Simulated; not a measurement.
# Fe2Ti2O6, PBE +U: a self-consistent calculation at fixed positions

Program: an electronic-structure code (development build), plane waves with its own PAW datasets. The cell matches entry 9010912 of the Crystallography Open Database, at 1.024 times its volume per atom.

## Input

Lengths are in Å, energies in eV and positions fractional. Keys for the starting density, mixing and convergence are left out.

```yaml
crystal:
  lattice:
    - [2.56391442, 1.48027875, 4.73367506]
    - [-2.56391442, 1.48027875, 4.73367506]
    - [0.0, -2.96055749, 4.73367506]
  atoms:
    - { symbol: Fe, position: [0.35543, 0.35543, 0.35543] }
    - { symbol: Fe, position: [0.64457, 0.64457, 0.64457] }
    - { symbol: Ti, position: [0.14643, 0.14643, 0.14643] }
    - { symbol: Ti, position: [0.85357, 0.85357, 0.85357] }
    - { symbol: O, position: [0.56215, 0.95132, 0.22147] }
    - { symbol: O, position: [0.22147, 0.56215, 0.95132] }
    - { symbol: O, position: [0.95132, 0.22147, 0.56215] }
    - { symbol: O, position: [0.43785, 0.04868, 0.77853] }
    - { symbol: O, position: [0.77853, 0.43785, 0.04868] }
    - { symbol: O, position: [0.04868, 0.77853, 0.43785] }
kpoints:
  mp_grid: { grid: [4, 4, 4], shift: [0.5, 0.5, 0.5] }
magnetization:
  spin_polarized: true
scf:
  occupations: { method: fermi_dirac, width: 0.1464 }
hamiltonian:
  pseudopotentials: { kind: paw }
  xc: pbe
  hubbard:
    projectors: all-electron-ortho-atomic
    sites:
      - { species: Fe, l: d, u_eff: 2.26 }
      - { species: Ti, l: d, u_eff: 1.26 }
basis:
  ecutwfc: 420
```

## Result

- Free energy: -17368.4330 eV per cell, -1736.8433 eV per atom (its zero depends on the PAW datasets)
- Energy extrapolated to zero smearing: -17368.4237 eV per cell
- Valence electrons: 92
- k-points at the start of the run: 32 (the crystal's symmetry wasn't imposed)
- Spin: collinear
- Total spin moment of the cell: about 8.0 μB

Electrons near each atom are the smooth valence density's integral over a sphere (radii in Å: Fe 1.40, Ti 1.40, O 0.95). The spheres may overlap, only waves up to 11 Å⁻¹ are summed, and the values aren't ionic charges. The spin moments are the program's own, from other spheres that don't overlap.

| Atom | Electrons | Spin moment, μB |
|---|---|---|
| Fe 1 | 15.33 | 3.38 |
| Fe 2 | 15.33 | 3.39 |
| Ti 3 | 11.90 | 0.07 |
| Ti 4 | 11.90 | 0.07 |
| O 5 | 5.75 | 0.06 |
| O 6 | 5.74 | 0.05 |
| O 7 | 5.74 | 0.05 |
| O 8 | 5.74 | 0.05 |
| O 9 | 5.75 | 0.06 |
| O 10 | 5.74 | 0.05 |

Long-wave Fourier components of the smooth valence density, as its integral over the cell times exp(-iG·r), in electrons:

| h k l | d, Å | Re | Im |
|---|---|---|---|
| 1 1 1 | 4.734 | 4.42 | 0.00 |
| 0 0 1 | 4.238 | -3.20 | 0.04 |
| 0 1 0 | 4.238 | -3.18 | -0.03 |
| 1 0 0 | 4.238 | -3.17 | -0.01 |
| 1 1 0 | 3.765 | -13.8 | 0.06 |
| 0 1 1 | 3.765 | -13.8 | -0.02 |
| 1 0 1 | 3.765 | -13.8 | -0.04 |
| 1 1 2 | 2.773 | -28.2 | 0.07 |
| 1 2 1 | 2.773 | -28.2 | -0.06 |
| 2 1 1 | 2.773 | -28.2 | -0.03 |
| 0 1 -1 | 2.564 | 21.6 | 0.01 |
| 1 0 -1 | 2.564 | 21.5 | 0.01 |
| 1 -1 0 | 2.564 | 21.5 | 0.00 |
| 2 2 1 | 2.393 | 0.90 | 0.17 |

This state isn't known to be the ground state.
